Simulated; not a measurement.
# Mn2O4Tl2, PBE with spin-orbit coupling: a self-consistent calculation at fixed positions

Program: an electronic-structure code (development build), plane waves with its own PAW datasets. The cell is a known structure type with other elements put in, at an estimated volume. It was generated, and needn't be a real material.

## Input

Lengths are in Å, energies in eV and positions fractional. Keys for the starting density, mixing and convergence are left out.

```yaml
crystal:
  lattice:
    - [5.54332229, 0.0, 0.0]
    - [-2.77166164, 4.80066198, 0.0]
    - [0.0, -3.20043801, 4.86626582]
  atoms:
    - { symbol: Mn, position: [0.372, 0.744, 0.116], spin: 4.5, spin_axis: [0.0, -0.54949, 0.8355] }
    - { symbol: Mn, position: [0.628, 0.256, 0.884], spin: -4.5, spin_axis: [0.0, -0.54949, 0.8355] }
    - { symbol: O, position: [0.5, 0.0, 0.5] }
    - { symbol: O, position: [0.5, 0.0, 0.0] }
    - { symbol: O, position: [0.0, 0.5, 0.0] }
    - { symbol: O, position: [0.5, 0.5, 0.0] }
    - { symbol: Tl, position: [0.124, 0.248, 0.372] }
    - { symbol: Tl, position: [0.876, 0.752, 0.628] }
kpoints:
  mp_grid: { grid: [4, 5, 4], shift: [0.5, 0.5, 0.5] }
magnetization:
  noncollinear: true
  spin_orbit: true
scf:
  occupations: { method: fermi_dirac }
hamiltonian:
  pseudopotentials: { kind: paw_fr }
  xc: pbe
basis:
  ecutwfc: 420
```

## Result

- Free energy: -33025.4935 eV per cell, -4128.1867 eV per atom (its zero depends on the PAW datasets)
- Energy extrapolated to zero smearing: -33025.3876 eV per cell
- Valence electrons: 80
- k-points at the start of the run: 80
- Spin: spinor wavefunctions
- Total spin moment of the cell: about (0.0, 0.0, 0.0) μB

Electrons near each atom are the smooth valence density's integral over a sphere (radii in Å: Mn 1.40, O 0.95, Tl 1.40). The spheres may overlap, only waves up to 11 Å⁻¹ are summed, and the values aren't ionic charges. The spin moments are the program's own, under a smooth weight round each atom that overlaps its neighbours', so an atom can show some of a neighbour's spin and they needn't add up to the total.

| Atom | Electrons | Spin moment (x, y, z), μB |
|---|---|---|
| Mn 1 | 16.80 | -0.04, -0.09, 1.67 |
| Mn 2 | 16.80 | 0.04, 0.09, -1.67 |
| O 3 | 5.62 | 0.00, 0.00, 0.00 |
| O 4 | 5.82 | 0.00, 0.00, 0.00 |
| O 5 | 5.82 | 0.00, 0.00, 0.00 |
| O 6 | 5.82 | 0.00, 0.00, 0.00 |
| Tl 7 | 11.15 | 0.00, 0.00, -0.01 |
| Tl 8 | 11.15 | 0.00, 0.00, 0.01 |

Long-wave Fourier components of the smooth valence density, as its integral over the cell times exp(-iG·r), in electrons:

| h k l | d, Å | Re | Im |
|---|---|---|---|
| 0 0 1 | 4.866 | 16.0 | 0.00 |
| 0 1 -1 | 4.560 | -14.3 | 0.00 |
| 1 0 0 | 4.560 | -14.3 | 0.00 |
| 1 -1 0 | 4.560 | -14.3 | 0.00 |
| 0 1 0 | 4.011 | -0.65 | 0.00 |
| 1 -1 1 | 4.011 | -0.65 | 0.00 |
| 1 0 -1 | 4.011 | -0.65 | 0.00 |
| 1 0 1 | 2.905 | -33.4 | 0.00 |
| 1 -1 -1 | 2.905 | -33.4 | 0.00 |
| 0 1 -2 | 2.905 | -33.4 | 0.00 |
| 1 -2 1 | 2.772 | 32.2 | 0.00 |
| 1 1 -1 | 2.772 | 32.2 | 0.00 |
| 2 -1 0 | 2.772 | 32.2 | 0.00 |
| 0 1 1 | 2.495 | -4.27 | 0.00 |

This state isn't known to be the ground state.
